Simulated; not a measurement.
# Mn2Ge2F6, PBE: a self-consistent calculation at fixed positions

Program: an electronic-structure code (development build), plane waves with its own PAW datasets. The cell is a known structure type with other elements put in, at an estimated volume. It was generated, and needn't be a real material.

## Input

Lengths are in Å, energies in eV and positions fractional. Keys for the starting density, mixing and convergence are left out.

```yaml
crystal:
  lattice:
    - [5.360799, 0.0, 0.0]
    - [-2.680399, 4.642594, 0.0]
    - [-2.680399, 1.547531, 5.104101]
  atoms:
    - { symbol: Mn, position: [0.36388, 0.63612, 0.09164] }
    - { symbol: Mn, position: [0.63612, 0.36388, 0.90836] }
    - { symbol: Ge, position: [0.15687, 0.84313, 0.47061] }
    - { symbol: Ge, position: [0.84313, 0.15687, 0.52939] }
    - { symbol: F, position: [0.5599, 0.796, 0.7221] }
    - { symbol: F, position: [0.204, 0.0418, 0.7221] }
    - { symbol: F, position: [0.9582, 0.4401, 0.7221] }
    - { symbol: F, position: [0.4401, 0.204, 0.2779] }
    - { symbol: F, position: [0.796, 0.9582, 0.2779] }
    - { symbol: F, position: [0.0418, 0.5599, 0.2779] }
kpoints:
  mp_grid: { grid: [4, 4, 4], shift: [0.0, 0.0, 0.0] }
magnetization:
  spin_polarized: false
scf:
  occupations: { method: fermi_dirac }
  lower_state_search: "off"
hamiltonian:
  pseudopotentials: { kind: paw }
  xc: pbe
basis:
  ecutwfc: 420
```

## Result

- Free energy: -21226.5855 eV per cell, -2122.6585 eV per atom (its zero depends on the PAW datasets)
- Energy extrapolated to zero smearing: -21226.3066 eV per cell
- Valence electrons: 100
- k-points at the start of the run: 14
- Spin: not polarised

Electrons near each atom are the smooth valence density's integral over a sphere (radii in Å: Mn 1.40, Ge 1.40, F 0.96). The spheres may overlap, only waves up to 11 Å⁻¹ are summed, and the values aren't ionic charges.

| Atom | Electrons |
|---|---|
| Mn 1 | 14.01 |
| Mn 2 | 14.01 |
| Ge 3 | 13.33 |
| Ge 4 | 13.33 |
| F 5 | 6.74 |
| F 6 | 6.74 |
| F 7 | 6.74 |
| F 8 | 6.74 |
| F 9 | 6.74 |
| F 10 | 6.74 |

Long-wave Fourier components of the smooth valence density, as its integral over the cell times exp(-iG·r), in electrons:

| h k l | d, Å | Re | Im |
|---|---|---|---|
| 0 0 1 | 5.104 | -8.30 | 0.00 |
| 1 0 0 | 4.443 | 0.24 | 0.00 |
| 1 -1 -1 | 4.443 | 0.24 | 0.00 |
| 0 1 0 | 4.443 | 0.24 | 0.00 |
| 1 0 -1 | 3.970 | -16.5 | 0.00 |
| 1 -1 0 | 3.970 | -16.5 | 0.00 |
| 0 1 1 | 3.970 | -16.5 | 0.00 |
| 0 1 -1 | 2.954 | -30.2 | 0.00 |
| 1 0 1 | 2.954 | -30.2 | 0.00 |
| 1 -1 -2 | 2.954 | -30.2 | 0.00 |
| 1 1 0 | 2.680 | 23.3 | 0.00 |
| 2 -1 -1 | 2.680 | 23.3 | 0.00 |
| 1 -2 -1 | 2.680 | 23.3 | 0.00 |
| 1 0 -2 | 2.556 | 9.83 | 0.00 |

This state isn't known to be the ground state.
